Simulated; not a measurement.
# SbPd2, a composed functional: a self-consistent calculation at fixed positions

Program: an electronic-structure code (development build), plane waves with its own PAW datasets. The cell is a known structure type with other elements put in, at an estimated volume. It was generated, and needn't be a real material.

## Input

Lengths are in Å, energies in eV and positions fractional. Keys for the starting density, mixing and convergence are left out.

```yaml
crystal:
  lattice:
    - [3.40162731, 0.0, 0.0]
    - [-1.70081415, 2.94589665, 0.0]
    - [0.0, 0.0, 5.48163015]
  atoms:
    - { symbol: Sb, position: [0.0, 0.0, 0.0] }
    - { symbol: Pd, position: [0.3333, 0.6667, 0.2492] }
    - { symbol: Pd, position: [0.6667, 0.3333, 0.7508] }
kpoints:
  mp_grid: { grid: [6, 6, 4], shift: [0.0, 0.0, 0.0] }
magnetization:
  spin_polarized: false
scf:
  occupations: { method: fermi_dirac }
  lower_state_search: "off"
hamiltonian:
  pseudopotentials: { kind: paw }
  xc: { exchange: b88, correlation: lda }
basis:
  ecutwfc: 420
```

## Result

- Free energy: -20645.4857 eV per cell, -6881.8286 eV per atom (its zero depends on the PAW datasets)
- Energy extrapolated to zero smearing: -20645.4678 eV per cell
- Valence electrons: 51
- k-points at the start of the run: 47
- Spin: not polarised

Electrons near each atom are the smooth valence density's integral over a sphere (radii in Å: Sb 1.40, Pd 1.40). The spheres may overlap, only waves up to 11 Å⁻¹ are summed, and the values aren't ionic charges.

| Atom | Electrons |
|---|---|
| Sb 1 | 14.01 |
| Pd 2 | 17.70 |
| Pd 3 | 17.70 |

Long-wave Fourier components of the smooth valence density, as its integral over the cell times exp(-iG·r), in electrons:

| h k l | d, Å | Re | Im |
|---|---|---|---|
| 0 0 1 | 5.482 | 12.6 | 0.00 |
| 0 1 0 | 2.946 | -2.73 | 0.00 |
| 1 0 0 | 2.946 | -2.73 | 0.00 |
| 1 -1 0 | 2.946 | -2.74 | 0.00 |
| 0 0 2 | 2.741 | -13.5 | 0.00 |
| 0 1 1 | 2.595 | 25.5 | 0.00 |
| 0 1 -1 | 2.595 | -10.1 | 0.00 |
| 1 0 1 | 2.595 | -10.1 | 0.00 |
| 1 0 -1 | 2.595 | 25.5 | 0.00 |
| 1 -1 1 | 2.595 | 25.5 | 0.00 |
| 1 -1 -1 | 2.595 | -10.1 | 0.00 |
| 0 1 2 | 2.007 | 13.6 | 0.00 |
| 0 1 -2 | 2.007 | 13.1 | 0.00 |
| 1 0 2 | 2.007 | 13.1 | 0.00 |

This state isn't known to be the ground state.
